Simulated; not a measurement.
# U2, r2SCAN: a self-consistent calculation at fixed positions

Program: an electronic-structure code (development build), plane waves with its own PAW datasets. The cell is a known structure type with other elements put in, at an estimated volume. It was generated, and needn't be a real material.

## Input

Lengths are in Å, energies in eV and positions fractional. Keys for the starting density, mixing and convergence are left out.

```yaml
crystal:
  lattice:
    - [3.485147, 0.0, 0.0]
    - [-1.742574, 3.018229, 0.0]
    - [0.0, 0.0, 5.510424]
  atoms:
    - { symbol: U, position: [0.33333, 0.66667, 0.25] }
    - { symbol: U, position: [0.66666, 0.33333, 0.75] }
kpoints:
  mp_grid: { grid: [6, 6, 3], shift: [0.0, 0.0, 0.0] }
magnetization:
  spin_polarized: false
scf:
  occupations: { method: fermi_dirac }
  lower_state_search: standard
hamiltonian:
  pseudopotentials: { kind: paw }
  xc: r2scan
basis:
  ecutwfc: 500
```

## Result

- Free energy: -28195.8891 eV per cell, -14097.9446 eV per atom (its zero depends on the PAW datasets)
- Energy extrapolated to zero smearing: -28195.7016 eV per cell
- Valence electrons: 28
- k-points at the start of the run: 14
- Spin: not polarised

Electrons near each atom are the smooth valence density's integral over a sphere (radii in Å: U 1.40). The spheres may overlap, only waves up to 11 Å⁻¹ are summed, and the values aren't ionic charges.

| Atom | Electrons |
|---|---|
| U 1 | 10.90 |
| U 2 | 10.90 |

Long-wave Fourier components of the smooth valence density, as the integral over the cell of the density times exp(-iG·r), in electrons:

| h k l | d, Å | Re | Im |
|---|---|---|---|
| 0 1 0 | 3.018 | -5.44 | 0.00 |
| 1 0 0 | 3.018 | -5.44 | 0.00 |
| 1 -1 0 | 3.018 | -5.44 | 0.00 |
| 0 0 2 | 2.755 | -9.10 | 0.00 |
| 0 1 1 | 2.647 | 7.29 | 0.00 |
| 0 1 -1 | 2.647 | -7.29 | 0.00 |
| 1 0 1 | 2.647 | -7.29 | 0.00 |
| 1 0 -1 | 2.647 | 7.29 | 0.00 |
| 1 -1 1 | 2.647 | 7.29 | 0.00 |
| 1 -1 -1 | 2.647 | -7.29 | 0.00 |
| 0 1 2 | 2.035 | 2.15 | 0.00 |
| 0 1 -2 | 2.035 | 2.15 | 0.00 |
| 1 0 2 | 2.035 | 2.15 | 0.00 |
| 1 0 -2 | 2.035 | 2.15 | 0.00 |

This state isn't known to be the ground state.
